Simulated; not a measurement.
# Br4Au4, revPBE with spin-orbit coupling: a self-consistent calculation at fixed positions

Program: an electronic-structure code (development build), plane waves with its own PAW datasets. The cell is strained, with displaced atoms. It was generated, and needn't be a real material.

## Input

Lengths are in Å, energies in eV and positions fractional. Keys for the starting density, mixing and convergence are left out.

```yaml
crystal:
  lattice:
    - [4.45764, -0.03443, -0.125449]
    - [-0.03443, 4.392554, 0.077249]
    - [-0.354678, 0.218404, 12.322557]
  atoms:
    - { symbol: Br, position: [0.290438, 0.271731, 0.162807] }
    - { symbol: Br, position: [0.24455, 0.253111, 0.648793] }
    - { symbol: Br, position: [0.764032, 0.729414, 0.335886] }
    - { symbol: Br, position: [0.750421, 0.746874, 0.830433] }
    - { symbol: Au, position: [0.983521, 0.95006, 0.988157] }
    - { symbol: Au, position: [0.543673, 0.993576, 0.516466] }
    - { symbol: Au, position: [0.466564, 0.48438, 0.994982] }
    - { symbol: Au, position: [0.99903, 0.500626, 0.488616] }
kpoints:
  mp_grid: { grid: [4, 4, 2], shift: [0.0, 0.0, 0.5] }
magnetization:
  noncollinear: true
  spin_orbit: true
scf:
  occupations: { method: fermi_dirac }
hamiltonian:
  pseudopotentials: { kind: paw_fr }
  xc: revpbe
basis:
  ecutwfc: 420
```

## Result

- Free energy: -63939.6650 eV per cell, -7992.4581 eV per atom (its zero depends on the PAW datasets)
- Energy extrapolated to zero smearing: -63939.6649 eV per cell
- Valence electrons: 104
- k-points at the start of the run: 16
- Spin: spinor wavefunctions, with every site's spin moment under 0.01 μB

Electrons near each atom are the smooth valence density's integral over a sphere (radii in Å: Br 1.40, Au 1.40). The spheres may overlap, only waves up to 11 Å⁻¹ are summed, and the values aren't ionic charges.

| Atom | Electrons |
|---|---|
| Br 1 | 6.06 |
| Br 2 | 6.16 |
| Br 3 | 6.17 |
| Br 4 | 6.14 |
| Au 5 | 17.74 |
| Au 6 | 17.68 |
| Au 7 | 17.74 |
| Au 8 | 17.91 |

Long-wave Fourier components of the smooth valence density, as its integral over the cell times exp(-iG·r), in electrons:

| h k l | d, Å | Re | Im |
|---|---|---|---|
| 0 0 1 | 12.302 | -0.60 | 2.29 |
| 0 0 2 | 6.151 | 56.3 | 1.84 |
| 1 0 0 | 4.452 | 0.22 | 2.73 |
| 0 1 0 | 4.390 | -2.06 | 3.81 |
| 1 0 -1 | 4.264 | -0.62 | -4.24 |
| 0 1 1 | 4.181 | -1.30 | 6.63 |
| 1 0 1 | 4.112 | -1.79 | -6.38 |
| 0 0 3 | 4.101 | 0.33 | 6.60 |
| 0 1 -1 | 4.090 | -0.03 | -1.36 |
| 1 0 -2 | 3.707 | 13.9 | -5.66 |
| 0 1 2 | 3.633 | -14.1 | -1.11 |
| 0 1 -2 | 3.516 | 12.9 | 5.92 |
| 1 0 2 | 3.513 | -11.1 | 7.88 |
| 1 -1 0 | 3.148 | 12.1 | 1.53 |

This state isn't known to be the ground state.
